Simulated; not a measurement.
# Ho2Cl6, r2SCAN: a self-consistent calculation at fixed positions

Program: an electronic-structure code (development build), plane waves with its own PAW datasets. The cell is a known structure type with other elements put in, then strained and with its atoms displaced. It was generated, and needn't be a real material. It carries a charge of -1 e.

## Input

Lengths are in Å, energies in eV and positions fractional. Keys for the starting density, mixing and convergence are left out.

```yaml
crystal:
  lattice:
    - [3.570169, 6.230139, -0.02029]
    - [-3.599444, 6.247041, -0.034957]
    - [0.008323, -0.018102, 4.107052]
  atoms:
    - { symbol: Ho, position: [0.310242, 0.333087, 0.262518] }
    - { symbol: Ho, position: [0.680789, 0.668015, 0.723818] }
    - { symbol: Cl, position: [0.371136, 0.936646, 0.226143] }
    - { symbol: Cl, position: [0.112573, 0.285222, 0.745797] }
    - { symbol: Cl, position: [0.700409, 0.363032, 0.272043] }
    - { symbol: Cl, position: [0.592427, 0.084535, 0.730436] }
    - { symbol: Cl, position: [0.897158, 0.714359, 0.241078] }
    - { symbol: Cl, position: [0.287484, 0.635806, 0.800879] }
kpoints:
  mp_grid: { grid: [3, 3, 5], shift: [0.0, 0.0, 0.5] }
magnetization:
  spin_polarized: false
scf:
  occupations: { method: gaussian, width: 0.048 }
  lower_state_search: standard
hamiltonian:
  pseudopotentials: { kind: paw }
  xc: r2scan
total_charge: -1
basis:
  ecutwfc: 500
```

## Result

- Free energy: -29168.1411 eV per cell, -3646.0176 eV per atom (its zero depends on the PAW datasets)
- Energy extrapolated to zero smearing: -29168.0843 eV per cell
- Valence electrons: 85
- k-points at the start of the run: 23
- Spin: not polarised

Electrons near each atom are the smooth valence density's integral over a sphere (radii in Å: Ho 1.40, Cl 1.28). The spheres may overlap, only waves up to 11 Å⁻¹ are summed, and the values aren't ionic charges.

| Atom | Electrons |
|---|---|
| Ho 1 | 18.93 |
| Ho 2 | 18.85 |
| Cl 3 | 6.35 |
| Cl 4 | 6.39 |
| Cl 5 | 6.30 |
| Cl 6 | 6.37 |
| Cl 7 | 6.36 |
| Cl 8 | 6.30 |

Long-wave Fourier components of the smooth valence density, as the integral over the cell of the density times exp(-iG·r), in electrons:

| h k l | d, Å | Re | Im |
|---|---|---|---|
| 1 1 0 | 6.238 | -25.4 | -0.03 |
| 0 1 0 | 6.229 | -18.0 | -0.70 |
| 1 0 0 | 6.204 | -17.6 | -1.90 |
| 0 0 1 | 4.107 | -2.76 | -0.34 |
| 1 2 0 | 3.605 | 18.6 | 0.37 |
| 2 1 0 | 3.590 | 19.6 | 1.79 |
| 1 -1 0 | 3.585 | 20.5 | -0.86 |
| 1 1 -1 | 3.444 | -14.7 | 1.23 |
| 0 1 -1 | 3.441 | 20.9 | 1.16 |
| 1 0 -1 | 3.426 | 20.4 | -2.36 |
| 1 0 1 | 3.423 | -17.5 | -4.58 |
| 1 1 1 | 3.417 | 19.9 | 0.93 |
| 0 1 1 | 3.416 | -18.2 | 1.19 |
| 2 2 0 | 3.119 | -6.06 | -0.57 |

This state isn't known to be the ground state. Spin polarisation was switched off, and a magnetic state may lie much lower.
